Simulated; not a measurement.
# Mn2Ni, PBE: a self-consistent calculation at fixed positions

Program: an electronic-structure code (development build), plane waves with its own PAW datasets. The cell is a known structure type with other elements put in, then strained and with its atoms displaced. It was generated, and needn't be a real material.

## Input

Lengths are in Å, energies in eV and positions fractional. Keys for the starting density, mixing and convergence are left out.

```yaml
crystal:
  lattice:
    - [-0.001655, 3.14767, 0.004598]
    - [3.175951, -0.001655, -0.001537]
    - [1.58912, 1.567108, -4.009849]
  atoms:
    - { symbol: Mn, position: [0.351906, 0.331571, 0.337328] }
    - { symbol: Mn, position: [0.673872, 0.667304, 0.665571] }
    - { symbol: Ni, position: [0.010136, 0.013185, 0.978009] }
kpoints:
  mp_grid: { grid: [6, 6, 5], shift: [0.5, 0.0, 0.0] }
magnetization:
  spin_polarized: false
scf:
  occupations: { method: fermi_dirac }
  lower_state_search: "off"
hamiltonian:
  pseudopotentials: { kind: paw }
  xc: pbe
basis:
  ecutwfc: 420
```

## Result

- Free energy: -13635.9611 eV per cell, -4545.3204 eV per atom (its zero depends on the PAW datasets)
- Energy extrapolated to zero smearing: -13635.8470 eV per cell
- Valence electrons: 48
- k-points at the start of the run: 90
- Spin: not polarised

Electrons near each atom are the smooth valence density's integral over a sphere (radii in Å: Mn 1.40, Ni 1.38). The spheres may overlap, only waves up to 11 Å⁻¹ are summed, and the values aren't ionic charges.

| Atom | Electrons |
|---|---|
| Mn 1 | 14.47 |
| Mn 2 | 14.55 |
| Ni 3 | 17.66 |

Long-wave Fourier components of the smooth valence density, as its integral over the cell times exp(-iG·r), in electrons:

| h k l | d, Å | Re | Im |
|---|---|---|---|
| 0 0 1 | 4.011 | 2.72 | 2.22 |
| 0 1 1 | 2.954 | 3.36 | 0.81 |
| 0 1 0 | 2.952 | 3.31 | -1.16 |
| 1 0 0 | 2.933 | 2.60 | 0.02 |
| 1 0 1 | 2.927 | 4.16 | 1.84 |
| 1 -1 0 | 2.237 | 27.9 | -1.18 |
| 1 1 1 | 2.235 | 27.8 | -1.52 |
| 0 1 2 | 2.047 | 25.6 | 1.82 |
| 0 1 -1 | 2.045 | 25.5 | -2.14 |
| 1 0 -1 | 2.041 | 25.5 | -3.21 |
| 1 0 2 | 2.035 | 25.3 | 0.75 |
| 0 0 2 | 2.006 | 3.16 | 3.00 |
| 1 -1 -1 | 1.956 | 3.27 | -0.70 |
| 1 1 0 | 1.953 | 3.25 | -0.96 |

This state isn't known to be the ground state.
